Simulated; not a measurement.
# SBeO4, PBEsol: a self-consistent calculation at fixed positions

Program: an electronic-structure code (development build), plane waves with its own PAW datasets. The cell matches entry 1528540 of the Crystallography Open Database, at 1.040 times its volume per atom.

## Input

Lengths are in Å, energies in eV and positions fractional. Keys for the starting density, mixing and convergence are left out.

```yaml
crystal:
  lattice:
    - [0.0, 4.549677, 0.0]
    - [4.549677, 0.0, 0.0]
    - [2.274839, 2.274839, -3.495854]
  atoms:
    - { symbol: S, position: [0.0, 0.0, 0.0] }
    - { symbol: Be, position: [0.75, 0.25, 0.5] }
    - { symbol: O, position: [0.364, 0.002, 0.74] }
    - { symbol: O, position: [0.998, 0.104, 0.26] }
    - { symbol: O, position: [0.896, 0.258, 0.74] }
    - { symbol: O, position: [0.742, 0.636, 0.26] }
kpoints:
  mp_grid: { grid: [5, 5, 5], shift: [0.0, 0.0, 0.5] }
magnetization:
  spin_polarized: false
scf:
  occupations: { method: fermi_dirac }
  lower_state_search: "off"
hamiltonian:
  pseudopotentials: { kind: paw }
  xc: pbesol
basis:
  ecutwfc: 420
```

## Result

- Free energy: -3219.6451 eV per cell, -536.6075 eV per atom (its zero depends on the PAW datasets)
- Energy extrapolated to zero smearing: -3219.6451 eV per cell
- Valence electrons: 32
- k-points at the start of the run: 21
- Spin: not polarised

Electrons near each atom are the smooth valence density's integral over a sphere (radii in Å: S 1.32, Be 1.31, O 0.95). The spheres may overlap, only waves up to 11 Å⁻¹ are summed, and the values aren't ionic charges.

| Atom | Electrons |
|---|---|
| S 1 | 9.38 |
| Be 2 | 5.03 |
| O 3 | 5.94 |
| O 4 | 5.94 |
| O 5 | 5.94 |
| O 6 | 5.94 |

Long-wave Fourier components of the smooth valence density, as its integral over the cell times exp(-iG·r), in electrons:

| h k l | d, Å | Re | Im |
|---|---|---|---|
| 0 1 0 | 3.813 | 8.53 | -5.10 |
| 1 0 0 | 3.813 | 8.53 | 5.10 |
| 0 1 1 | 3.813 | 8.53 | 5.10 |
| 1 0 1 | 3.813 | 8.53 | -5.10 |
| 0 0 1 | 3.496 | 0.91 | 0.00 |
| 1 -1 0 | 3.217 | 3.19 | 0.00 |
| 1 1 1 | 3.217 | 3.19 | 0.00 |
| 1 1 0 | 2.367 | 1.46 | -10.6 |
| 1 -1 1 | 2.367 | 1.46 | -10.6 |
| 1 -1 -1 | 2.367 | 1.46 | 10.6 |
| 1 1 2 | 2.367 | 1.46 | 10.6 |
| 0 2 1 | 2.275 | -5.75 | 0.00 |
| 2 0 1 | 2.275 | -5.75 | 0.00 |
| 0 1 -1 | 2.074 | -3.08 | -2.34 |

This state isn't known to be the ground state.
